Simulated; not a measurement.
# F6PdZn, PBE with spin-orbit coupling: a self-consistent calculation at fixed positions

Program: an electronic-structure code (development build), plane waves with its own PAW datasets. The cell is strained, with displaced atoms. It was generated, and needn't be a real material.

## Input

Lengths are in Å, energies in eV and positions fractional. Keys for the starting density, mixing and convergence are left out.

```yaml
crystal:
  lattice:
    - [2.499895, 4.251355, 0.050082]
    - [-2.460175, 4.228423, 0.035131]
    - [0.000544, -2.781238, 4.289079]
  atoms:
    - { symbol: F, position: [0.244751, 0.623897, 0.735467] }
    - { symbol: F, position: [0.940942, 0.252085, 0.790136] }
    - { symbol: F, position: [0.60934, 0.898874, 0.759759] }
    - { symbol: F, position: [0.738208, 0.400704, 0.230593] }
    - { symbol: F, position: [0.06836, 0.75567, 0.227865] }
    - { symbol: F, position: [0.356261, 0.099248, 0.213071] }
    - { symbol: Pd, position: [0.990902, 0.998275, 0.994203], spin: 1, spin_axis: [0.00011, -0.54407, 0.83904] }
    - { symbol: Zn, position: [0.478178, 0.508389, 0.498197] }
kpoints:
  mp_grid: { grid: [5, 5, 4], shift: [0.5, 0.5, 0.5] }
magnetization:
  noncollinear: true
  spin_orbit: true
scf:
  occupations: { method: fermi_dirac }
hamiltonian:
  pseudopotentials: { kind: paw_fr }
  xc: pbe
basis:
  ecutwfc: 420
```

## Result

- Free energy: -15139.7269 eV per cell, -1892.4659 eV per atom (its zero depends on the PAW datasets)
- Energy extrapolated to zero smearing: -15139.7269 eV per cell
- Valence electrons: 72
- k-points at the start of the run: 100
- Spin: spinor wavefunctions, with every site's spin moment under 0.01 μB

Electrons near each atom are the smooth valence density's integral over a sphere (radii in Å: F 0.96, Pd 1.40, Zn 1.40). The spheres may overlap, only waves up to 11 Å⁻¹ are summed, and the values aren't ionic charges.

| Atom | Electrons |
|---|---|
| F 1 | 6.79 |
| F 2 | 6.74 |
| F 3 | 6.76 |
| F 4 | 6.71 |
| F 5 | 6.76 |
| F 6 | 6.78 |
| Pd 7 | 18.68 |
| Zn 8 | 11.95 |

Long-wave Fourier components of the smooth valence density, as its integral over the cell times exp(-iG·r), in electrons:

| h k l | d, Å | Re | Im |
|---|---|---|---|
| 0 0 1 | 4.317 | 8.70 | 0.45 |
| 1 0 0 | 4.099 | 6.70 | -1.79 |
| 0 1 0 | 4.056 | 4.82 | 1.44 |
| 1 1 -1 | 4.005 | 3.46 | -1.48 |
| 1 1 0 | 3.580 | 22.5 | -0.14 |
| 1 0 -1 | 3.556 | 23.5 | 2.38 |
| 0 1 -1 | 3.553 | 25.5 | -3.29 |
| 1 0 1 | 2.606 | 17.5 | 2.28 |
| 0 1 1 | 2.585 | 16.3 | -1.26 |
| 1 1 -2 | 2.548 | 14.0 | 0.91 |
| 1 -1 0 | 2.480 | 5.93 | 0.96 |
| 2 1 -1 | 2.465 | -1.55 | 2.07 |
| 1 2 -1 | 2.446 | 4.43 | 0.81 |
| 1 1 1 | 2.231 | 0.83 | -1.79 |

This state isn't known to be the ground state.
